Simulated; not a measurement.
# CaF2, PBE: a self-consistent calculation at fixed positions

Program: an electronic-structure code (development build), plane waves with its own PAW datasets. The cell matches entry 1000043 of the Crystallography Open Database, at 1.037 times its volume per atom.

## Input

Lengths are in Å, energies in eV and positions fractional. Keys for the starting density, mixing and convergence are left out.

```yaml
crystal:
  lattice:
    - [0.0, 2.764007, 2.764007]
    - [2.764007, 0.0, 2.764007]
    - [2.764007, 2.764007, 0.0]
  atoms:
    - { symbol: Ca, position: [0.5, 0.5, 0.5] }
    - { symbol: F, position: [0.25, 0.25, 0.25] }
    - { symbol: F, position: [0.75, 0.75, 0.75] }
kpoints:
  mp_grid: { grid: [6, 6, 6], shift: [0.0, 0.0, 0.0] }
magnetization:
  spin_polarized: false
scf:
  occupations: { method: fermi_dirac }
  lower_state_search: "off"
hamiltonian:
  pseudopotentials: { kind: paw }
  xc: pbe
basis:
  ecutwfc: 420
```

## Result

- Free energy: -3439.8096 eV per cell, -1146.6032 eV per atom (its zero depends on the PAW datasets)
- Energy extrapolated to zero smearing: -3439.8096 eV per cell
- Valence electrons: 24
- k-points at the start of the run: 16
- Spin: not polarised

Electrons near each atom are the smooth valence density's integral over a sphere (radii in Å: Ca 1.40, F 0.96). The spheres may overlap, only waves up to 11 Å⁻¹ are summed, and the values aren't ionic charges.

| Atom | Electrons |
|---|---|
| Ca 1 | 8.46 |
| F 2 | 6.73 |
| F 3 | 6.73 |

Long-wave Fourier components of the smooth valence density, as its integral over the cell times exp(-iG·r), in electrons:

| h k l | d, Å | Re | Im |
|---|---|---|---|
| 0 0 1 | 3.192 | -5.94 | 0.00 |
| 0 1 0 | 3.192 | -5.94 | 0.00 |
| 1 0 0 | 3.192 | -5.94 | 0.00 |
| 1 1 1 | 3.192 | -5.94 | 0.00 |
| 0 1 1 | 2.764 | -5.35 | 0.00 |
| 1 0 1 | 2.764 | -5.35 | 0.00 |
| 1 1 0 | 2.764 | -5.35 | 0.00 |
| 0 1 -1 | 1.954 | 11.3 | 0.00 |
| 1 0 -1 | 1.954 | 11.3 | 0.00 |
| 1 1 2 | 1.954 | 11.3 | 0.00 |
| 1 2 1 | 1.954 | 11.3 | 0.00 |
| 1 -1 0 | 1.954 | 11.3 | 0.00 |
| 2 1 1 | 1.954 | 11.3 | 0.00 |
| 1 2 2 | 1.667 | -2.58 | 0.00 |

This state isn't known to be the ground state.
